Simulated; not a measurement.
# SnNdAu, BLYP: a self-consistent calculation at fixed positions

Program: an electronic-structure code (development build), plane waves with its own PAW datasets. The cell is a crystal's, with a point defect. It was generated, and needn't be a real material.

## Input

Lengths are in Å, energies in eV and positions fractional. Keys for the starting density, mixing and convergence are left out.

```yaml
crystal:
  lattice:
    - [-0.011013, 3.293737, 3.311433]
    - [3.322926, -0.013886, 3.314307]
    - [3.392457, 3.366141, -0.083417]
  atoms:
    - { symbol: Sn, position: [0.011042, 0.959345, 0.04083] }
    - { symbol: Nd, position: [0.510539, 0.50671, 0.503764] }
    - { symbol: Au, position: [0.298132, 0.253403, 0.226032] }
kpoints:
  mp_grid: { grid: [5, 5, 5], shift: [0.0, 0.0, 0.5] }
magnetization:
  spin_polarized: false
scf:
  occupations: { method: fermi_dirac, width: 0.0252 }
  lower_state_search: "off"
hamiltonian:
  pseudopotentials: { kind: paw }
  xc: blyp
basis:
  ecutwfc: 420
```

## Result

- Free energy: -26567.5545 eV per cell, -8855.8515 eV per atom (its zero depends on the PAW datasets)
- Energy extrapolated to zero smearing: -26567.5292 eV per cell
- Valence electrons: 47
- k-points at the start of the run: 63
- Spin: not polarised

Electrons near each atom are the smooth valence density's integral over a sphere (radii in Å: Sn 1.40, Nd 1.40, Au 1.40). The spheres may overlap, only waves up to 11 Å⁻¹ are summed, and the values aren't ionic charges.

| Atom | Electrons |
|---|---|
| Sn 1 | 12.42 |
| Nd 2 | 11.64 |
| Au 3 | 18.10 |

Long-wave Fourier components of the smooth valence density, as its integral over the cell times exp(-iG·r), in electrons:

| h k l | d, Å | Re | Im |
|---|---|---|---|
| 0 0 1 | 3.957 | 3.10 | -16.5 |
| 0 1 0 | 3.849 | 0.75 | -11.2 |
| 1 0 0 | 3.844 | -2.85 | -13.5 |
| 1 1 1 | 3.828 | 3.81 | 14.2 |
| 0 1 1 | 3.362 | 3.71 | -2.15 |
| 1 1 0 | 3.353 | 4.07 | 4.92 |
| 1 0 1 | 3.336 | 3.22 | -1.58 |
| 1 0 -1 | 2.403 | 19.4 | -3.03 |
| 0 1 -1 | 2.396 | 19.3 | 1.50 |
| 1 1 2 | 2.388 | 19.8 | -3.00 |
| 1 -1 0 | 2.348 | 19.1 | -4.61 |
| 1 2 1 | 2.347 | 19.4 | -1.35 |
| 2 1 1 | 2.335 | 18.5 | -5.83 |
| 0 1 2 | 2.053 | -0.23 | 5.87 |

This state isn't known to be the ground state.
